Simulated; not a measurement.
# Al2HgSe4, revPBE with spin-orbit coupling: a self-consistent calculation at fixed positions

Program: an electronic-structure code (development build), plane waves with its own PAW datasets. The cell is a known structure type with other elements put in, at an estimated volume, with no exact symmetry. It was generated, and needn't be a real material.

## Input

Lengths are in Å, energies in eV and positions fractional. Keys for the starting density, mixing and convergence are left out.

```yaml
crystal:
  lattice:
    - [0.05345242, 5.58885384, 0.11582287]
    - [5.60036582, 0.05345242, -0.00959515]
    - [2.83593569, 2.71218856, -5.25419668]
  atoms:
    - { symbol: Al, position: [0.754347, 0.253798, 0.493099] }
    - { symbol: Hg, position: [0.002067, 0.000103, 0.004646] }
    - { symbol: Se, position: [0.40335, 0.413529, 0.72367] }
    - { symbol: Se, position: [0.582326, 0.124274, 0.277957] }
    - { symbol: Se, position: [0.86762, 0.866856, 0.721551] }
    - { symbol: Se, position: [0.133703, 0.605061, 0.276205] }
    - { symbol: Al, position: [0.506431, 0.494357, 0.990021] }
kpoints:
  mp_grid: { grid: [4, 4, 4], shift: [0.0, 0.5, 0.0] }
magnetization:
  noncollinear: true
  spin_orbit: true
scf:
  occupations: { method: methfessel_paxton, width: 0.0115 }
hamiltonian:
  pseudopotentials: { kind: paw_fr }
  xc: revpbe
basis:
  ecutwfc: 420
```

## Result

- Free energy: -36841.9691 eV per cell, -5263.1384 eV per atom (its zero depends on the PAW datasets)
- Energy extrapolated to zero smearing: -36841.9691 eV per cell
- Valence electrons: 90
- k-points at the start of the run: 32
- Spin: spinor wavefunctions, with every site's spin moment under 0.01 μB

Electrons near each atom are the smooth valence density's integral over a sphere (radii in Å: Al 1.40, Hg 1.40, Se 1.40). The spheres may overlap, only waves up to 11 Å⁻¹ are summed, and the values aren't ionic charges.

| Atom | Electrons |
|---|---|
| Al 1 | 2.44 |
| Hg 2 | 18.71 |
| Se 3 | 15.24 |
| Se 4 | 15.25 |
| Se 5 | 15.24 |
| Se 6 | 15.21 |
| Al 7 | 2.48 |

Long-wave Fourier components of the smooth valence density, as its integral over the cell times exp(-iG·r), in electrons:

| h k l | d, Å | Re | Im |
|---|---|---|---|
| 0 0 1 | 5.304 | 7.37 | -0.45 |
| 1 0 0 | 5.028 | 10.2 | 0.28 |
| 0 1 1 | 4.960 | 11.1 | -0.90 |
| 0 1 0 | 4.944 | 11.3 | 0.26 |
| 1 0 1 | 4.859 | 10.1 | -1.56 |
| 1 1 1 | 3.993 | 15.7 | -0.79 |
| 1 -1 0 | 3.917 | 15.4 | -0.55 |
| 1 1 0 | 3.232 | 14.2 | 44.1 |
| 1 -1 -1 | 3.200 | 15.8 | -44.1 |
| 1 1 2 | 3.150 | 14.3 | -44.3 |
| 1 -1 1 | 3.104 | 12.2 | 43.0 |
| 1 0 -1 | 3.045 | 17.3 | -0.70 |
| 0 1 2 | 2.995 | 16.4 | -2.17 |
| 0 1 -1 | 2.984 | 15.7 | 1.56 |

This state isn't known to be the ground state.
